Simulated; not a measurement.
# Ce4Si4Os4, r2SCAN +U: a self-consistent calculation at fixed positions

Program: an electronic-structure code (development build), plane waves with its own PAW datasets. The cell matches entry 1536483 of the Crystallography Open Database, at 1.033 times its volume per atom.

## Input

Lengths are in Å, energies in eV and positions fractional. Keys for the starting density, mixing and convergence are left out.

```yaml
crystal:
  lattice:
    - [4.20381478, 0.0, 7.01781343]
    - [0.0, 4.20381478, 0.0]
    - [4.20381478, 0.0, -7.01781343]
  atoms:
    - { symbol: Ce, position: [0.4645, 0.25, 0.7855], spin: 1.0 }
    - { symbol: Ce, position: [0.9645, 0.25, 0.2855], spin: 1.0 }
    - { symbol: Ce, position: [0.0355, 0.75, 0.7145], spin: 1.0 }
    - { symbol: Ce, position: [0.5355, 0.75, 0.2145], spin: 1.0 }
    - { symbol: Si, position: [0.2125, 0.25, 0.0375], spin: 0.0 }
    - { symbol: Si, position: [0.7125, 0.25, 0.5375], spin: 0.0 }
    - { symbol: Si, position: [0.2875, 0.75, 0.4625], spin: 0.0 }
    - { symbol: Si, position: [0.7875, 0.75, 0.9625], spin: 0.0 }
    - { symbol: Os, position: [0.375, 0.25, 0.375], spin: 2.0 }
    - { symbol: Os, position: [0.875, 0.25, 0.875], spin: 2.0 }
    - { symbol: Os, position: [0.125, 0.75, 0.125], spin: 2.0 }
    - { symbol: Os, position: [0.625, 0.75, 0.625], spin: 2.0 }
kpoints:
  mp_grid: { grid: [3, 4, 3], shift: [0.5, 0.5, 0.5] }
magnetization:
  spin_polarized: true
scf:
  occupations: { method: fermi_dirac }
hamiltonian:
  pseudopotentials: { kind: paw }
  xc: r2scan
  hubbard:
    projectors: all-electron-ortho-atomic
    sites: [{ species: Ce, l: f, u_eff: 4.05 }]
basis:
  ecutwfc: 500
```

## Result

- Free energy: -74512.2570 eV per cell, -6209.3548 eV per atom (its zero depends on the PAW datasets)
- Energy extrapolated to zero smearing: -74512.1262 eV per cell
- Valence electrons: 128
- k-points at the start of the run: 8
- Spin: collinear
- Total spin moment of the cell: about 4.9 μB

Electrons near each atom are the smooth valence density's integral over a sphere (radii in Å: Ce 1.40, Si 1.40, Os 1.40). The spheres may overlap, only waves up to 11 Å⁻¹ are summed, and the values aren't ionic charges. The spin moments are the program's own, from other spheres that don't overlap.

| Atom | Electrons | Spin moment, μB |
|---|---|---|
| Ce 1 | 9.38 | 1.06 |
| Ce 2 | 9.38 | 1.06 |
| Ce 3 | 9.38 | 1.06 |
| Ce 4 | 9.38 | 1.06 |
| Si 5 | 3.93 | -0.01 |
| Si 6 | 3.93 | -0.01 |
| Si 7 | 3.93 | -0.01 |
| Si 8 | 3.93 | -0.01 |
| Os 9 | 15.17 | -0.03 |
| Os 10 | 15.17 | -0.03 |
| Os 11 | 15.17 | -0.03 |
| Os 12 | 15.17 | -0.03 |

Long-wave Fourier components of the smooth valence density, as its integral over the cell times exp(-iG·r), in electrons:

| h k l | d, Å | Re | Im |
|---|---|---|---|
| 1 0 -1 | 7.018 | 46.5 | 0.00 |
| 0 0 2 | 3.606 | -15.6 | 0.00 |
| 1 1 -1 | 3.606 | 15.6 | 0.00 |
| 1 -1 -1 | 3.606 | -15.6 | 0.00 |
| 2 0 0 | 3.606 | 15.6 | 0.00 |
| 2 0 -2 | 3.509 | 23.3 | 0.00 |
| 1 1 1 | 2.973 | 13.9 | 0.00 |
| 1 -1 1 | 2.973 | -13.9 | 0.00 |
| 0 1 2 | 2.737 | 38.3 | 0.00 |
| 0 1 -2 | 2.737 | -38.3 | 0.00 |
| 2 1 0 | 2.737 | 38.3 | 0.00 |
| 2 -1 0 | 2.737 | -38.3 | 0.00 |
| 3 0 -1 | 2.694 | -13.9 | 0.00 |
| 1 0 -3 | 2.694 | 13.9 | 0.00 |

This state isn't known to be the ground state. An open f shell has many self-consistent states, and a run often ends in a higher one.
